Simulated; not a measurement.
# O2Ti2, PBE: a self-consistent calculation at fixed positions

Program: an electronic-structure code (development build), plane waves with its own PAW datasets. The cell is a slab in vacuum. It was generated, and needn't be a real material.

## Input

Lengths are in Å, energies in eV and positions fractional. Keys for the starting density, mixing and convergence are left out.

```yaml
crystal:
  lattice:
    - [3.988042, 0.0, 0.0]
    - [-0.040329, -2.832651, 0.0]
    - [0.0, 0.0, 11.577402]
  atoms:
    - { symbol: O, position: [0.265437, 0.995907, 0.081518] }
    - { symbol: O, position: [0.803785, 0.979773, 0.253894] }
    - { symbol: Ti, position: [0.757998, 0.477253, 0.090368] }
    - { symbol: Ti, position: [0.282801, 0.507012, 0.257036] }
kpoints:
  mp_grid: { grid: [5, 6, 1], shift: [0.0, 0.5, 0.0] }
magnetization:
  spin_polarized: false
scf:
  occupations: { method: fermi_dirac }
  lower_state_search: "off"
hamiltonian:
  pseudopotentials: { kind: paw }
  xc: pbe
basis:
  ecutwfc: 420
```

## Result

- Free energy: -6133.9440 eV per cell, -1533.4860 eV per atom (its zero depends on the PAW datasets)
- Energy extrapolated to zero smearing: -6133.8559 eV per cell
- Valence electrons: 36
- k-points at the start of the run: 15
- Spin: not polarised

Electrons near each atom are the smooth valence density's integral over a sphere (radii in Å: O 0.95, Ti 1.40). The spheres may overlap, only waves up to 11 Å⁻¹ are summed, and the values aren't ionic charges.

| Atom | Electrons |
|---|---|
| O 1 | 5.50 |
| O 2 | 5.53 |
| Ti 3 | 10.71 |
| Ti 4 | 10.69 |

Long-wave Fourier components of the smooth valence density, as its integral over the cell times exp(-iG·r), in electrons:

| h k l | d, Å | Re | Im |
|---|---|---|---|
| 0 0 1 | 11.577 | 14.2 | -26.5 |
| 0 0 2 | 5.789 | -8.60 | -13.0 |
| 1 0 0 | 3.988 | -0.13 | -0.14 |
| 0 0 3 | 3.859 | 0.38 | 0.00 |
| 1 0 1 | 3.770 | -1.41 | 2.88 |
| 1 0 -1 | 3.770 | 1.28 | 2.73 |
| 1 0 2 | 3.284 | 3.44 | 3.93 |
| 1 0 -2 | 3.284 | -3.49 | 3.85 |
| 0 0 4 | 2.894 | 4.73 | -10.9 |
| 0 1 0 | 2.833 | -5.14 | -0.02 |
| 1 0 3 | 2.773 | 5.41 | -1.65 |
| 1 0 -3 | 2.773 | -5.53 | -1.75 |
| 0 1 1 | 2.752 | -1.45 | 3.41 |
| 0 1 -1 | 2.752 | -2.18 | -4.90 |

This state isn't known to be the ground state.
